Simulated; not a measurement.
# SeTeLi2K2, r2SCAN: a self-consistent calculation at fixed positions

Program: an electronic-structure code (development build), plane waves with its own PAW datasets. The cell is a crystal's, with a point defect. It was generated, and needn't be a real material.

## Input

Lengths are in Å, energies in eV and positions fractional. Keys for the starting density, mixing and convergence are left out.

```yaml
crystal:
  lattice:
    - [4.763416, -0.011344, 0.007333]
    - [-0.011344, 4.756825, 0.002191]
    - [0.011695, 0.003495, 7.553919]
  atoms:
    - { symbol: Se, position: [0.21862, 0.220843, 0.227973] }
    - { symbol: Te, position: [0.79837, 0.826379, 0.79475] }
    - { symbol: Li, position: [0.717392, 0.25221, 0.028951] }
    - { symbol: Li, position: [0.212237, 0.762744, 0.013375] }
    - { symbol: K, position: [0.273117, 0.317149, 0.675169] }
    - { symbol: K, position: [0.71367, 0.720983, 0.336415] }
kpoints:
  mp_grid: { grid: [4, 4, 3], shift: [0.0, 0.0, 0.0] }
magnetization:
  spin_polarized: false
scf:
  occupations: { method: fermi_dirac }
  lower_state_search: "off"
hamiltonian:
  pseudopotentials: { kind: paw }
  xc: r2scan
basis:
  ecutwfc: 500
```

## Result

- Free energy: -15975.6748 eV per cell, -2662.6125 eV per atom (its zero depends on the PAW datasets)
- Energy extrapolated to zero smearing: -15975.6748 eV per cell
- Valence electrons: 56
- k-points at the start of the run: 26
- Spin: not polarised

Electrons near each atom are the smooth valence density's integral over a sphere (radii in Å: Se 1.40, Te 1.40, Li 1.40, K 1.40). The spheres may overlap, only waves up to 11 Å⁻¹ are summed, and the values aren't ionic charges.

| Atom | Electrons |
|---|---|
| Se 1 | 15.02 |
| Te 2 | 14.24 |
| Li 3 | 2.52 |
| Li 4 | 2.58 |
| K 5 | 7.84 |
| K 6 | 7.82 |

Long-wave Fourier components of the smooth valence density, as its integral over the cell times exp(-iG·r), in electrons:

| h k l | d, Å | Re | Im |
|---|---|---|---|
| 0 0 1 | 7.554 | 3.71 | -1.27 |
| 1 0 0 | 4.763 | 4.13 | -1.34 |
| 0 1 0 | 4.757 | 4.62 | -1.68 |
| 1 0 1 | 4.035 | -9.91 | 2.36 |
| 0 1 1 | 4.027 | -8.78 | 2.15 |
| 1 0 -1 | 4.024 | 15.0 | -0.31 |
| 0 1 -1 | 4.024 | 16.2 | -0.99 |
| 0 0 2 | 3.777 | -24.1 | 2.03 |
| 1 -1 0 | 3.374 | 29.2 | 2.72 |
| 1 1 0 | 3.358 | -24.2 | 4.41 |
| 1 -1 1 | 3.082 | -6.93 | -2.68 |
| 1 -1 -1 | 3.079 | -1.66 | 0.18 |
| 1 1 1 | 3.072 | -10.0 | 5.13 |
| 1 1 -1 | 3.065 | 19.4 | -1.61 |

This state isn't known to be the ground state.
